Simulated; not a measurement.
# B2GeInSc6, r2SCAN: a self-consistent calculation at fixed positions

Program: an electronic-structure code (development build), plane waves with its own PAW datasets. The cell is a crystal's, with a point defect. It was generated, and needn't be a real material.

## Input

Lengths are in Å, energies in eV and positions fractional. Keys for the starting density, mixing and convergence are left out.

```yaml
crystal:
  lattice:
    - [4.570477, 0.020363, -4.479845]
    - [-0.011225, 4.61983, -0.031588]
    - [4.552685, -0.042814, 4.462053]
  atoms:
    - { symbol: B, position: [0.994097, 0.495692, 0.509268] }
    - { symbol: B, position: [0.507419, 0.490711, 0.98781] }
    - { symbol: Ge, position: [0.994509, 0.991655, 0.981163] }
    - { symbol: In, position: [0.500999, 0.987205, 0.49527] }
    - { symbol: Sc, position: [0.255714, 0.51292, 0.756708] }
    - { symbol: Sc, position: [0.740736, 0.488521, 0.261993] }
    - { symbol: Sc, position: [0.002262, 0.967462, 0.509039] }
    - { symbol: Sc, position: [0.502987, 0.004441, 0.992039] }
    - { symbol: Sc, position: [0.259778, 0.523767, 0.235287] }
    - { symbol: Sc, position: [0.743681, 0.53049, 0.757173] }
kpoints:
  mp_grid: { grid: [3, 4, 3], shift: [0.5, 0.5, 0.5] }
magnetization:
  spin_polarized: false
scf:
  occupations: { method: methfessel_paxton, width: 0.0254 }
  lower_state_search: "off"
hamiltonian:
  pseudopotentials: { kind: paw }
  xc: r2scan
basis:
  ecutwfc: 500
```

## Result

- Free energy: -23076.0806 eV per cell, -2307.6081 eV per atom (its zero depends on the PAW datasets)
- Energy extrapolated to zero smearing: -23076.0806 eV per cell
- Valence electrons: 99
- k-points at the start of the run: 18
- Spin: not polarised

Electrons near each atom are the smooth valence density's integral over a sphere (radii in Å: B 1.15, Ge 1.40, In 1.40, Sc 1.40). The spheres may overlap, only waves up to 11 Å⁻¹ are summed, and the values aren't ionic charges.

| Atom | Electrons |
|---|---|
| B 1 | 3.02 |
| B 2 | 3.20 |
| Ge 3 | 12.85 |
| In 4 | 11.63 |
| Sc 5 | 9.68 |
| Sc 6 | 9.60 |
| Sc 7 | 9.63 |
| Sc 8 | 9.63 |
| Sc 9 | 9.62 |
| Sc 10 | 9.80 |

Long-wave Fourier components of the smooth valence density, as its integral over the cell times exp(-iG·r), in electrons:

| h k l | d, Å | Re | Im |
|---|---|---|---|
| 1 0 0 | 6.399 | -0.53 | 0.79 |
| 0 0 1 | 6.373 | 2.24 | 2.62 |
| 0 1 0 | 4.619 | 0.49 | 5.66 |
| 1 0 1 | 4.561 | 0.28 | 1.33 |
| 1 0 -1 | 4.471 | 0.41 | -2.79 |
| 0 1 -1 | 3.764 | 2.76 | -3.27 |
| 1 1 0 | 3.757 | 4.03 | 1.88 |
| 1 -1 0 | 3.734 | 2.37 | -1.22 |
| 0 1 1 | 3.717 | -0.36 | -0.23 |
| 1 -1 1 | 3.254 | 8.57 | 4.90 |
| 1 1 1 | 3.238 | 8.24 | 0.77 |
| 1 1 -1 | 3.235 | 8.88 | 2.68 |
| 2 0 0 | 3.199 | 8.52 | 0.16 |
| 1 -1 -1 | 3.190 | 8.52 | -1.92 |

This state isn't known to be the ground state.
